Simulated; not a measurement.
# TbB2Co3, PBE: a self-consistent calculation at fixed positions

Program: an electronic-structure code (development build), plane waves with its own PAW datasets. The cell matches entry 1510624 of the Crystallography Open Database, at 1.032 times its volume per atom.

## Input

Lengths are in Å, energies in eV and positions fractional. Keys for the starting density, mixing and convergence are left out.

```yaml
crystal:
  lattice:
    - [5.100579, 0.0, 0.0]
    - [-2.55029, 4.417235, 0.0]
    - [0.0, 0.0, 3.041352]
  atoms:
    - { symbol: Tb, position: [0.0, 0.0, 0.0] }
    - { symbol: B, position: [0.3333, 0.6667, 0.0] }
    - { symbol: B, position: [0.6666, 0.3333, 0.0] }
    - { symbol: Co, position: [0.5, 0.0, 0.5] }
    - { symbol: Co, position: [0.5, 0.5, 0.5] }
    - { symbol: Co, position: [0.0, 0.5, 0.5] }
kpoints:
  mp_grid: { grid: [4, 4, 6], shift: [0.0, 0.0, 0.0] }
magnetization:
  spin_polarized: false
scf:
  occupations: { method: gaussian, width: 0.0444 }
  lower_state_search: "off"
hamiltonian:
  pseudopotentials: { kind: paw }
  xc: pbe
basis:
  ecutwfc: 420
```

## Result

- Free energy: -25631.1098 eV per cell, -4271.8516 eV per atom (its zero depends on the PAW datasets)
- Energy extrapolated to zero smearing: -25631.0890 eV per cell
- Valence electrons: 76
- k-points at the start of the run: 28
- Spin: not polarised

Electrons near each atom are the smooth valence density's integral over a sphere (radii in Å: Tb 1.40, B 1.15, Co 1.39). The spheres may overlap, only waves up to 11 Å⁻¹ are summed, and the values aren't ionic charges.

| Atom | Electrons |
|---|---|
| Tb 1 | 16.97 |
| B 2 | 2.87 |
| B 3 | 2.87 |
| Co 4 | 17.19 |
| Co 5 | 17.19 |
| Co 6 | 17.19 |

Long-wave Fourier components of the smooth valence density, as its integral over the cell times exp(-iG·r), in electrons:

| h k l | d, Å | Re | Im |
|---|---|---|---|
| 0 1 0 | 4.417 | -2.02 | 0.00 |
| 1 0 0 | 4.417 | -2.02 | 0.00 |
| 1 -1 0 | 4.417 | -2.02 | 0.00 |
| 0 0 1 | 3.041 | -23.5 | 0.00 |
| 1 1 0 | 2.550 | 0.52 | 0.00 |
| 1 -2 0 | 2.550 | 0.52 | 0.00 |
| 2 -1 0 | 2.550 | 0.52 | 0.00 |
| 0 1 1 | 2.505 | 20.3 | 0.00 |
| 0 1 -1 | 2.505 | 20.3 | 0.00 |
| 1 0 1 | 2.505 | 20.3 | 0.00 |
| 1 0 -1 | 2.505 | 20.3 | 0.00 |
| 1 -1 1 | 2.505 | 20.3 | 0.00 |
| 1 -1 -1 | 2.505 | 20.3 | 0.00 |
| 0 2 0 | 2.209 | 39.0 | 0.00 |

A later search on this cell and these settings reached a state 1.4 meV per atom lower, so the state above isn't the ground state.
